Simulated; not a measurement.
# Mn2In2Sr2, r2SCAN: a self-consistent calculation at fixed positions

Program: an electronic-structure code (development build), plane waves with its own PAW datasets. The cell is a known structure type with other elements put in, at an estimated volume. It was generated, and needn't be a real material.

## Input

Lengths are in Å, energies in eV and positions fractional. Keys for the starting density, mixing and convergence are left out.

```yaml
crystal:
  lattice:
    - [4.61314072, 0.0, 0.0]
    - [0.0, 4.61314072, 0.0]
    - [0.0, 0.0, 7.66694849]
  atoms:
    - { symbol: Mn, position: [0.0, 0.0, 0.0] }
    - { symbol: Mn, position: [0.5, 0.5, 0.0] }
    - { symbol: In, position: [0.0, 0.5, 0.667] }
    - { symbol: In, position: [0.5, 0.0, 0.333] }
    - { symbol: Sr, position: [0.0, 0.5, 0.206] }
    - { symbol: Sr, position: [0.5, 0.0, 0.794] }
kpoints:
  mp_grid: { grid: [4, 4, 3], shift: [0.0, 0.0, 0.5] }
magnetization:
  spin_polarized: false
scf:
  occupations: { method: methfessel_paxton, width: 0.031 }
  lower_state_search: "off"
hamiltonian:
  pseudopotentials: { kind: paw }
  xc: r2scan
basis:
  ecutwfc: 500
```

## Result

- Free energy: -26133.5764 eV per cell, -4355.5961 eV per atom (its zero depends on the PAW datasets)
- Energy extrapolated to zero smearing: -26133.5763 eV per cell
- Valence electrons: 76
- k-points at the start of the run: 12
- Spin: not polarised

Electrons near each atom are the smooth valence density's integral over a sphere (radii in Å: Mn 1.40, In 1.40, Sr 1.40). The spheres may overlap, only waves up to 11 Å⁻¹ are summed, and the values aren't ionic charges.

| Atom | Electrons |
|---|---|
| Mn 1 | 14.21 |
| Mn 2 | 14.21 |
| In 3 | 11.34 |
| In 4 | 11.34 |
| Sr 5 | 8.24 |
| Sr 6 | 8.24 |

Long-wave Fourier components of the smooth valence density, as its integral over the cell times exp(-iG·r), in electrons:

| h k l | d, Å | Re | Im |
|---|---|---|---|
| 0 0 1 | 7.667 | 21.2 | 0.00 |
| 0 1 1 | 3.953 | 0.00 | -4.38 |
| 0 1 -1 | 3.953 | 0.00 | 4.38 |
| 1 0 1 | 3.953 | 0.00 | 4.38 |
| 1 0 -1 | 3.953 | 0.00 | -4.38 |
| 0 0 2 | 3.833 | 4.54 | 0.00 |
| 1 1 0 | 3.262 | -4.43 | 0.00 |
| 1 -1 0 | 3.262 | -4.43 | 0.00 |
| 1 1 1 | 3.002 | 25.8 | 0.00 |
| 1 1 -1 | 3.002 | 25.8 | 0.00 |
| 1 -1 1 | 3.002 | 25.8 | 0.00 |
| 1 -1 -1 | 3.002 | 25.8 | 0.00 |
| 0 1 2 | 2.948 | 0.00 | 17.5 |
| 0 1 -2 | 2.948 | 0.00 | -17.5 |

This state isn't known to be the ground state.
